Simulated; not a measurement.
# Er2O2Cl2, HSE06: a self-consistent calculation at fixed positions

Program: an electronic-structure code (development build), plane waves with its own PAW datasets. The cell is a known structure type with other elements put in, at an estimated volume. It was generated, and needn't be a real material.

## Input

Lengths are in Å, energies in eV and positions fractional. Keys for the starting density, mixing and convergence are left out.

```yaml
crystal:
  lattice:
    - [3.82872273, 0.0, 0.0]
    - [0.0, 3.82872273, 0.0]
    - [0.0, 0.0, 7.26189673]
  atoms:
    - { symbol: Er, position: [0.0, 0.5, 0.16], spin: 3.0 }
    - { symbol: Er, position: [0.5, 0.0, 0.84], spin: -3.0 }
    - { symbol: O, position: [0.0, 0.0, 0.0] }
    - { symbol: O, position: [0.5, 0.5, 0.0] }
    - { symbol: Cl, position: [0.0, 0.5, 0.64] }
    - { symbol: Cl, position: [0.5, 0.0, 0.36] }
kpoints:
  mp_grid: { grid: [5, 5, 3], shift: [0, 0, 0] }
magnetization:
  spin_polarized: true
scf:
  occupations: { method: fermi_dirac, width: 0.0109 }
hamiltonian:
  pseudopotentials: { kind: paw }
  xc: hse06
basis:
  ecutwfc: 420
```

## Result

- Free energy: -27483.1205 eV per cell, -4580.5201 eV per atom (its zero depends on the PAW datasets)
- Energy extrapolated to zero smearing: -27483.1205 eV per cell
- Valence electrons: 70
- k-points at the start of the run: 12
- Spin: collinear
- Total spin moment of the cell: about 0.0 μB

Electrons near each atom are the smooth valence density's integral over a sphere (radii in Å: Er 1.40, O 0.95, Cl 1.28). The spheres may overlap, only waves up to 11 Å⁻¹ are summed, and the values aren't ionic charges. The spin moments are the program's own, from other spheres that don't overlap.

| Atom | Electrons | Spin moment, μB |
|---|---|---|
| Er 1 | 19.85 | 2.97 |
| Er 2 | 19.85 | -2.97 |
| O 3 | 5.81 | 0.00 |
| O 4 | 5.81 | 0.00 |
| Cl 5 | 6.25 | 0.00 |
| Cl 6 | 6.25 | 0.00 |

Long-wave Fourier components of the smooth valence density, as its integral over the cell times exp(-iG·r), in electrons:

| h k l | d, Å | Re | Im |
|---|---|---|---|
| 0 0 1 | 7.262 | 25.0 | 0.00 |
| 0 0 2 | 3.631 | -4.99 | 0.00 |
| 0 1 1 | 3.387 | 0.01 | 19.6 |
| 0 1 -1 | 3.387 | -0.01 | -19.6 |
| 1 0 1 | 3.387 | 0.00 | -19.6 |
| 1 0 -1 | 3.387 | 0.00 | 19.6 |
| 1 1 0 | 2.707 | -24.2 | 0.01 |
| 1 -1 0 | 2.707 | -24.2 | -0.01 |
| 0 1 2 | 2.635 | 0.01 | 29.4 |
| 0 1 -2 | 2.635 | 0.00 | -29.4 |
| 1 0 2 | 2.635 | 0.00 | -29.4 |
| 1 0 -2 | 2.635 | 0.00 | 29.4 |
| 1 1 1 | 2.537 | -2.18 | 0.01 |
| 1 1 -1 | 2.537 | -2.19 | 0.00 |

This state isn't known to be the ground state. A hybrid can settle in a wrong state on a partly filled d or f shell, so these values are doubtful.
